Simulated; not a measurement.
# CdMgCe2O6, r2SCAN: a self-consistent calculation at fixed positions

Program: an electronic-structure code (development build), plane waves with its own PAW datasets. The cell is a known structure type with other elements put in, at an estimated volume. It was generated, and needn't be a real material.

## Input

Lengths are in Å, energies in eV and positions fractional. Keys for the starting density, mixing and convergence are left out.

```yaml
crystal:
  lattice:
    - [2.69924819, 4.67523112, 0.0]
    - [-2.69924819, 4.67523112, 0.0]
    - [0.0, -3.11682108, 5.89197746]
  atoms:
    - { symbol: Cd, position: [0.0, 0.0, 0.0] }
    - { symbol: Mg, position: [0.5, 0.5, 0.5] }
    - { symbol: Ce, position: [0.2435, 0.2435, 0.7305] }
    - { symbol: Ce, position: [0.7565, 0.7565, 0.2695] }
    - { symbol: O, position: [0.7618, 0.7662, 0.8367] }
    - { symbol: O, position: [0.3087, 0.7618, 0.8367] }
    - { symbol: O, position: [0.7662, 0.3087, 0.8367] }
    - { symbol: O, position: [0.2382, 0.2338, 0.1633] }
    - { symbol: O, position: [0.6913, 0.2382, 0.1633] }
    - { symbol: O, position: [0.2338, 0.6913, 0.1633] }
kpoints:
  mp_grid: { grid: [4, 4, 3], shift: [0.0, 0.0, 0.0] }
magnetization:
  spin_polarized: true
scf:
  occupations: { method: gaussian, width: 0.1759 }
hamiltonian:
  pseudopotentials: { kind: paw }
  xc: r2scan
total_charge: -1
basis:
  ecutwfc: 500
```

## Result

- Free energy: -26771.8066 eV per cell, -2677.1807 eV per atom (its zero depends on the PAW datasets)
- Energy extrapolated to zero smearing: -26771.7669 eV per cell
- Valence electrons: 91
- k-points at the start of the run: 26 (the crystal's symmetry wasn't imposed)
- Spin: collinear
- Total spin moment of the cell: about 2.4 μB

Electrons near each atom are the smooth valence density's integral over a sphere (radii in Å: Cd 1.40, Mg 1.40, Ce 1.40, O 0.95). The spheres may overlap, only waves up to 11 Å⁻¹ are summed, and the values aren't ionic charges. The spin moments are the program's own, from other spheres that don't overlap.

| Atom | Electrons | Spin moment, μB |
|---|---|---|
| Cd 1 | 20.25 | -0.03 |
| Mg 2 | 8.88 | 0.02 |
| Ce 3 | 9.20 | 1.12 |
| Ce 4 | 9.20 | 1.12 |
| O 5 | 5.64 | -0.04 |
| O 6 | 5.64 | -0.03 |
| O 7 | 5.64 | -0.04 |
| O 8 | 5.64 | -0.04 |
| O 9 | 5.64 | -0.03 |
| O 10 | 5.64 | -0.04 |

Long-wave Fourier components of the smooth valence density, as its integral over the cell times exp(-iG·r), in electrons:

| h k l | d, Å | Re | Im |
|---|---|---|---|
| 0 0 1 | 5.892 | 24.6 | 0.00 |
| 0 1 0 | 4.520 | 6.76 | 0.00 |
| 1 0 0 | 4.520 | 6.72 | 0.00 |
| 1 1 -1 | 4.520 | 6.76 | 0.00 |
| 0 1 -1 | 4.133 | 18.7 | 0.00 |
| 1 0 -1 | 4.133 | 18.7 | 0.00 |
| 1 1 0 | 4.133 | 18.7 | 0.00 |
| 0 1 1 | 3.212 | 21.8 | 0.00 |
| 1 0 1 | 3.212 | 21.8 | 0.00 |
| 1 1 -2 | 3.212 | 21.8 | 0.00 |
| 0 0 2 | 2.946 | -1.44 | 0.00 |
| 0 1 -2 | 2.820 | 16.5 | 0.00 |
| 1 0 -2 | 2.820 | 16.5 | 0.00 |
| 1 1 1 | 2.820 | 16.5 | 0.00 |

This state isn't known to be the ground state. An open f shell has many self-consistent states, and a run often ends in a higher one.
